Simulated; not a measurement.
# Ag3Ca3Te3, PBE: a self-consistent calculation at fixed positions

Program: an electronic-structure code (development build), plane waves with its own PAW datasets. The cell is a known structure type with other elements put in, at an estimated volume. It was generated, and needn't be a real material.

## Input

Lengths are in Å, energies in eV and positions fractional. Keys for the starting density, mixing and convergence are left out.

```yaml
crystal:
  lattice:
    - [7.739728, 0.0, 0.0]
    - [-3.869864, 6.702804, 0.0]
    - [0.0, 0.0, 4.58754]
  atoms:
    - { symbol: Ag, position: [0.2492, 0.0, 0.0] }
    - { symbol: Ag, position: [0.7508, 0.7508, 0.0] }
    - { symbol: Ag, position: [0.0, 0.2492, 0.0] }
    - { symbol: Ca, position: [0.5854, 0.0, 0.5] }
    - { symbol: Ca, position: [0.4146, 0.4146, 0.5] }
    - { symbol: Ca, position: [0.0, 0.5854, 0.5] }
    - { symbol: Te, position: [0.3333, 0.6667, 0.0] }
    - { symbol: Te, position: [0.6667, 0.3333, 0.0] }
    - { symbol: Te, position: [0.0, 0.0, 0.5] }
kpoints:
  mp_grid: { grid: [3, 3, 4], shift: [0.0, 0.0, 0.0] }
magnetization:
  spin_polarized: false
scf:
  occupations: { method: fermi_dirac }
  lower_state_search: "off"
hamiltonian:
  pseudopotentials: { kind: paw }
  xc: pbe
basis:
  ecutwfc: 420
```

## Result

- Free energy: -49167.8199 eV per cell, -5463.0911 eV per atom (its zero depends on the PAW datasets)
- Energy extrapolated to zero smearing: -49167.7163 eV per cell
- Valence electrons: 135
- k-points at the start of the run: 12
- Spin: not polarised

Electrons near each atom are the smooth valence density's integral over a sphere (radii in Å: Ag 1.40, Ca 1.40, Te 1.40). The spheres may overlap, only waves up to 11 Å⁻¹ are summed, and the values aren't ionic charges.

| Atom | Electrons |
|---|---|
| Ag 1 | 18.00 |
| Ag 2 | 18.00 |
| Ag 3 | 18.00 |
| Ca 4 | 8.40 |
| Ca 5 | 8.40 |
| Ca 6 | 8.40 |
| Te 7 | 14.16 |
| Te 8 | 14.16 |
| Te 9 | 14.12 |

Long-wave Fourier components of the smooth valence density, as its integral over the cell times exp(-iG·r), in electrons:

| h k l | d, Å | Re | Im |
|---|---|---|---|
| 0 1 0 | 6.703 | 11.4 | 0.00 |
| 1 0 0 | 6.703 | 11.4 | 0.00 |
| 1 -1 0 | 6.703 | 11.4 | 0.00 |
| 0 0 1 | 4.588 | 37.7 | 0.00 |
| 1 1 0 | 3.870 | 11.2 | -16.5 |
| 2 -1 0 | 3.870 | 11.2 | 16.5 |
| 1 -2 0 | 3.870 | 11.2 | -16.5 |
| 0 1 1 | 3.786 | -2.96 | 0.00 |
| 0 1 -1 | 3.786 | -2.96 | 0.00 |
| 1 0 1 | 3.786 | -2.96 | 0.00 |
| 1 0 -1 | 3.786 | -2.96 | 0.00 |
| 1 -1 1 | 3.786 | -2.97 | 0.00 |
| 1 -1 -1 | 3.786 | -2.97 | 0.00 |
| 0 2 0 | 3.351 | -1.78 | 0.00 |

This state isn't known to be the ground state.
